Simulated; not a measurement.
# BaSnAg2S4, r2SCAN: a self-consistent calculation at fixed positions

Program: an electronic-structure code (development build), plane waves with its own PAW datasets. The cell is a slab in vacuum. It was generated, and needn't be a real material.

## Input

Lengths are in Å, energies in eV and positions fractional. Keys for the starting density, mixing and convergence are left out.

```yaml
crystal:
  lattice:
    - [6.298371, 0.0, 0.0]
    - [2.358382, -14.945783, 0.0]
    - [0.0, 0.0, 18.76654808]
  atoms:
    - { symbol: Ba, position: [0.803162, 0.746251, 0.50445771] }
    - { symbol: Sn, position: [0.9511, 0.436055, 0.4727822] }
    - { symbol: Ag, position: [0.263695, 0.885698, 0.53659241] }
    - { symbol: Ag, position: [0.329479, 0.592274, 0.49744085] }
    - { symbol: S, position: [0.302207, 0.413932, 0.47413294] }
    - { symbol: S, position: [0.033556, 0.925513, 0.45293359] }
    - { symbol: S, position: [0.909005, 0.261803, 0.50251082] }
    - { symbol: S, position: [0.333505, 0.728101, 0.54706641] }
kpoints:
  mp_grid: { grid: [3, 2, 1], shift: [0.5, 0.0, 0.0] }
magnetization:
  spin_polarized: false
scf:
  occupations: { method: fermi_dirac }
  lower_state_search: "off"
hamiltonian:
  pseudopotentials: { kind: paw }
  xc: r2scan
efield:
  axis: 3
  dipole_correction: true
  amplitude: -0.072
basis:
  ecutwfc: 500
```

## Result

- Free energy: -30831.5419 eV per cell, -3853.9427 eV per atom (its zero depends on the PAW datasets)
- Energy extrapolated to zero smearing: -30831.3581 eV per cell
- Valence electrons: 86
- k-points at the start of the run: 4
- Spin: not polarised

Electrons near each atom are the smooth valence density's integral over a sphere (radii in Å: Ba 1.40, Sn 1.40, Ag 1.40, S 1.32). The spheres may overlap, only waves up to 11 Å⁻¹ are summed, and the values aren't ionic charges.

| Atom | Electrons |
|---|---|
| Ba 1 | 7.27 |
| Sn 2 | 12.25 |
| Ag 3 | 18.21 |
| Ag 4 | 18.01 |
| S 5 | 5.32 |
| S 6 | 5.25 |
| S 7 | 4.91 |
| S 8 | 5.43 |

Long-wave Fourier components of the smooth valence density, as its integral over the cell times exp(-iG·r), in electrons:

| h k l | d, Å | Re | Im |
|---|---|---|---|
| 0 0 1 | 18.767 | -83.2 | 1.02 |
| 0 1 0 | 14.946 | -15.2 | 25.7 |
| 0 1 1 | 11.691 | 10.2 | -20.3 |
| 0 1 -1 | 11.691 | 20.2 | -29.1 |
| 0 0 2 | 9.383 | 75.3 | -1.93 |
| 0 1 2 | 7.947 | -6.05 | 13.6 |
| 0 1 -2 | 7.947 | -24.7 | 30.5 |
| 0 2 0 | 7.473 | 5.48 | 18.3 |
| 0 2 1 | 6.943 | -5.62 | -21.4 |
| 0 2 -1 | 6.943 | -5.25 | -12.9 |
| 0 0 3 | 6.255 | -63.9 | 2.64 |
| 1 0 0 | 6.221 | 9.07 | -29.3 |
| 1 1 0 | 6.090 | 20.6 | -11.2 |
| 1 0 1 | 5.905 | -4.51 | 24.5 |

This state isn't known to be the ground state.
